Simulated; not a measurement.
# LaOs3B, PBE: a self-consistent calculation at fixed positions

Program: an electronic-structure code (development build), plane waves with its own PAW datasets. The cell is a known structure type with other elements put in, then strained and with its atoms displaced. It was generated, and needn't be a real material.

## Input

Lengths are in Å, energies in eV and positions fractional. Keys for the starting density, mixing and convergence are left out.

```yaml
crystal:
  lattice:
    - [4.400114, -0.001151, -0.014561]
    - [-0.001151, 4.393875, 0.000451]
    - [-0.014561, 0.000451, 4.365237]
  atoms:
    - { symbol: La, position: [0.999639, 0.016236, 0.971206] }
    - { symbol: Os, position: [0.005136, 0.466146, 0.487143] }
    - { symbol: Os, position: [0.494541, 0.014465, 0.519862] }
    - { symbol: Os, position: [0.507732, 0.491129, 0.983819] }
    - { symbol: B, position: [0.489583, 0.503165, 0.479353] }
kpoints:
  mp_grid: { grid: [4, 4, 4], shift: [0.0, 0.0, 0.5] }
magnetization:
  spin_polarized: false
scf:
  occupations: { method: fermi_dirac }
  lower_state_search: "off"
hamiltonian:
  pseudopotentials: { kind: paw }
  xc: pbe
basis:
  ecutwfc: 420
```

## Result

- Free energy: -40558.5350 eV per cell, -8111.7070 eV per atom (its zero depends on the PAW datasets)
- Energy extrapolated to zero smearing: -40558.4502 eV per cell
- Valence electrons: 62
- k-points at the start of the run: 32
- Spin: not polarised

Electrons near each atom are the smooth valence density's integral over a sphere (radii in Å: La 1.40, Os 1.40, B 1.15). The spheres may overlap, only waves up to 11 Å⁻¹ are summed, and the values aren't ionic charges.

| Atom | Electrons |
|---|---|
| La 1 | 8.46 |
| Os 2 | 14.78 |
| Os 3 | 14.79 |
| Os 4 | 14.78 |
| B 5 | 3.35 |

Long-wave Fourier components of the smooth valence density, as its integral over the cell times exp(-iG·r), in electrons:

| h k l | d, Å | Re | Im |
|---|---|---|---|
| 1 0 0 | 4.400 | -7.46 | -0.35 |
| 0 1 0 | 4.394 | -7.27 | -5.01 |
| 0 0 1 | 4.365 | -7.47 | 2.71 |
| 1 -1 0 | 3.110 | -3.41 | 0.71 |
| 1 0 -1 | 3.109 | -3.70 | 3.12 |
| 1 1 0 | 3.108 | -3.54 | -1.44 |
| 0 1 1 | 3.097 | -3.75 | 3.77 |
| 0 1 -1 | 3.096 | -3.94 | -0.06 |
| 1 0 1 | 3.089 | -3.80 | -0.72 |
| 1 -1 -1 | 2.539 | 23.3 | -2.24 |
| 1 1 -1 | 2.537 | 23.9 | -0.15 |
| 1 -1 1 | 2.527 | 23.7 | -0.68 |
| 1 1 1 | 2.527 | 23.5 | 1.40 |
| 2 0 0 | 2.200 | 20.6 | -0.46 |

This state isn't known to be the ground state.
